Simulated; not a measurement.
# ScSb, HSE06: a self-consistent calculation at fixed positions

Program: an electronic-structure code (development build), plane waves with its own PAW datasets. The cell is a known structure type with other elements put in, at an estimated volume. It was generated, and needn't be a real material.

## Input

Lengths are in Å, energies in eV and positions fractional. Keys for the starting density, mixing and convergence are left out.

```yaml
crystal:
  lattice:
    - [0.0, 2.982928, 2.982928]
    - [2.982928, 0.0, 2.982928]
    - [2.982928, 2.982928, 0.0]
  atoms:
    - { symbol: Sc, position: [0.0, 0.0, 0.0] }
    - { symbol: Sb, position: [0.5, 0.5, 0.5] }
kpoints:
  mp_grid: { grid: [3, 3, 3], shift: [0, 0, 0] }
magnetization:
  spin_polarized: false
scf:
  occupations: { method: fermi_dirac }
hamiltonian:
  pseudopotentials: { kind: paw }
  xc: hse06
basis:
  ecutwfc: 420
```

## Result

The hybrid ran on the mesh above. Its free energy and density were then corrected to a 5×5×5 mesh, by adding the change that a PBE run showed between the two meshes.

- Free energy: -8626.8370 eV per cell, -4313.4185 eV per atom (its zero depends on the PAW datasets)
- Valence electrons: 26
- k-points at the start of the run: 4
- Spin: not polarised

Electrons near each atom are the smooth valence density's integral over a sphere (radii in Å: Sc 1.40, Sb 1.40). The spheres may overlap, only waves up to 11 Å⁻¹ are summed, and the values aren't ionic charges.

| Atom | Electrons |
|---|---|
| Sc 1 | 9.32 |
| Sb 2 | 13.30 |

Long-wave Fourier components of the smooth valence density, as its integral over the cell times exp(-iG·r), in electrons:

| h k l | d, Å | Re | Im |
|---|---|---|---|
| 0 0 1 | 3.444 | -3.03 | 0.00 |
| 0 1 0 | 3.444 | -3.03 | 0.00 |
| 1 0 0 | 3.444 | -3.03 | 0.00 |
| 1 1 1 | 3.444 | -3.03 | 0.00 |
| 0 1 1 | 2.983 | 15.0 | 0.00 |
| 1 0 1 | 2.983 | 15.0 | 0.00 |
| 1 1 0 | 2.983 | 15.0 | 0.00 |
| 0 1 -1 | 2.109 | 10.6 | 0.00 |
| 1 0 -1 | 2.109 | 10.6 | 0.00 |
| 1 1 2 | 2.109 | 10.6 | 0.00 |
| 1 2 1 | 2.109 | 10.6 | 0.00 |
| 1 -1 0 | 2.109 | 10.6 | 0.00 |
| 2 1 1 | 2.109 | 10.6 | 0.00 |
| 0 1 2 | 1.799 | -1.57 | 0.00 |

This state isn't known to be the ground state.
